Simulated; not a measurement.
# ScP, PBE: a self-consistent calculation at fixed positions

Program: an electronic-structure code (development build), plane waves with its own PAW datasets. The cell is a known structure type with other elements put in, then strained and with its atoms displaced. It was generated, and needn't be a real material.

## Input

Lengths are in Å, energies in eV and positions fractional. Keys for the starting density, mixing and convergence are left out.

```yaml
crystal:
  lattice:
    - [0.059959, 2.901315, 2.863791]
    - [2.9267, 0.040596, 2.883155]
    - [2.866634, 2.860612, 0.100662]
  atoms:
    - { symbol: Sc, position: [0.007849, 0.002196, 0.995816] }
    - { symbol: P, position: [0.249683, 0.243915, 0.250066] }
kpoints:
  mp_grid: { grid: [6, 5, 6], shift: [0.5, 0.0, 0.0] }
magnetization:
  spin_polarized: false
scf:
  occupations: { method: gaussian, width: 0.0807 }
  lower_state_search: "off"
hamiltonian:
  pseudopotentials: { kind: paw }
  xc: pbe
basis:
  ecutwfc: 420
```

## Result

- Free energy: -2893.2851 eV per cell, -1446.6425 eV per atom (its zero depends on the PAW datasets)
- Energy extrapolated to zero smearing: -2893.2851 eV per cell
- Valence electrons: 16
- k-points at the start of the run: 90
- Spin: not polarised

Electrons near each atom are the smooth valence density's integral over a sphere (radii in Å: Sc 1.40, P 1.39). The spheres may overlap, only waves up to 11 Å⁻¹ are summed, and the values aren't ionic charges.

| Atom | Electrons |
|---|---|
| Sc 1 | 9.73 |
| P 2 | 4.80 |

Long-wave Fourier components of the smooth valence density, as the integral over the cell of the density times exp(-iG·r), in electrons:

| h k l | d, Å | Re | Im |
|---|---|---|---|
| 1 1 1 | 3.369 | 6.77 | 2.16 |
| 0 1 0 | 3.305 | 6.87 | -2.42 |
| 1 0 0 | 3.275 | 6.72 | -2.62 |
| 0 0 1 | 3.212 | 6.60 | -2.03 |
| 0 1 1 | 2.865 | 4.43 | 0.03 |
| 1 0 1 | 2.860 | 4.43 | -0.12 |
| 1 1 0 | 2.820 | 4.41 | -0.45 |
| 1 2 1 | 2.054 | 4.66 | -0.19 |
| 2 1 1 | 2.038 | 4.57 | -0.36 |
| 1 -1 0 | 2.025 | 4.54 | -0.17 |
| 1 1 2 | 2.023 | 4.50 | -0.06 |
| 0 1 -1 | 1.980 | 4.33 | -0.13 |
| 1 0 -1 | 1.969 | 4.27 | -0.29 |
| 1 2 2 | 1.750 | 3.29 | -0.02 |

This state isn't known to be the ground state.
